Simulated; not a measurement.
# Sc3Ag3Sn3, r2SCAN: a self-consistent calculation at fixed positions

Program: an electronic-structure code (development build), plane waves with its own PAW datasets. The cell is strained, with displaced atoms. It was generated, and needn't be a real material.

## Input

Lengths are in Å, energies in eV and positions fractional. Keys for the starting density, mixing and convergence are left out.

```yaml
crystal:
  lattice:
    - [3.566682, 6.21376, 0.145185]
    - [-3.469711, 6.157773, -0.003474]
    - [0.091081, 0.050128, 4.349125]
  atoms:
    - { symbol: Sc, position: [0.551072, 0.433592, 0.489003] }
    - { symbol: Sc, position: [0.438159, 0.997262, 0.505636] }
    - { symbol: Sc, position: [0.99322, 0.566547, 0.509964] }
    - { symbol: Ag, position: [0.227975, 0.745553, 0.975822] }
    - { symbol: Ag, position: [0.753846, 0.009876, 0.986732] }
    - { symbol: Ag, position: [0.987436, 0.247548, 0.005003] }
    - { symbol: Sn, position: [0.664238, 0.672671, 0.995973] }
    - { symbol: Sn, position: [0.330016, 0.326176, 0.984112] }
    - { symbol: Sn, position: [0.99944, 0.999154, 0.504426] }
kpoints:
  mp_grid: { grid: [3, 3, 4], shift: [0.5, 0.0, 0.0] }
magnetization:
  spin_polarized: false
scf:
  occupations: { method: fermi_dirac }
  lower_state_search: "off"
hamiltonian:
  pseudopotentials: { kind: paw }
  xc: r2scan
basis:
  ecutwfc: 500
```

## Result

- Free energy: -47353.7591 eV per cell, -5261.5288 eV per atom (its zero depends on the PAW datasets)
- Energy extrapolated to zero smearing: -47353.7269 eV per cell
- Valence electrons: 132
- k-points at the start of the run: 19
- Spin: not polarised

Electrons near each atom are the smooth valence density's integral over a sphere (radii in Å: Sc 1.40, Ag 1.40, Sn 1.40). The spheres may overlap, only waves up to 11 Å⁻¹ are summed, and the values aren't ionic charges.

| Atom | Electrons |
|---|---|
| Sc 1 | 9.36 |
| Sc 2 | 9.40 |
| Sc 3 | 9.39 |
| Ag 4 | 18.22 |
| Ag 5 | 18.24 |
| Ag 6 | 18.22 |
| Sn 7 | 12.50 |
| Sn 8 | 12.55 |
| Sn 9 | 12.45 |

Long-wave Fourier components of the smooth valence density, as the integral over the cell of the density times exp(-iG·r), in electrons:

| h k l | d, Å | Re | Im |
|---|---|---|---|
| 1 1 0 | 6.184 | 11.0 | 3.31 |
| 1 0 0 | 6.152 | 11.7 | 1.14 |
| 0 1 0 | 6.073 | 9.94 | -0.87 |
| 0 0 1 | 4.345 | 32.5 | 5.01 |
| 1 0 1 | 3.632 | 5.74 | 1.62 |
| 1 1 1 | 3.594 | 0.38 | 2.07 |
| 2 1 0 | 3.580 | 12.1 | -16.0 |
| 0 1 -1 | 3.577 | 3.96 | -2.32 |
| 1 2 0 | 3.533 | 5.67 | 15.3 |
| 1 1 -1 | 3.518 | 5.53 | 0.81 |
| 1 -1 0 | 3.516 | 4.86 | 16.2 |
| 0 1 1 | 3.493 | -0.54 | -0.09 |
| 1 0 -1 | 3.472 | 2.09 | 1.09 |
| 2 2 0 | 3.092 | 3.40 | 5.38 |

This state isn't known to be the ground state.
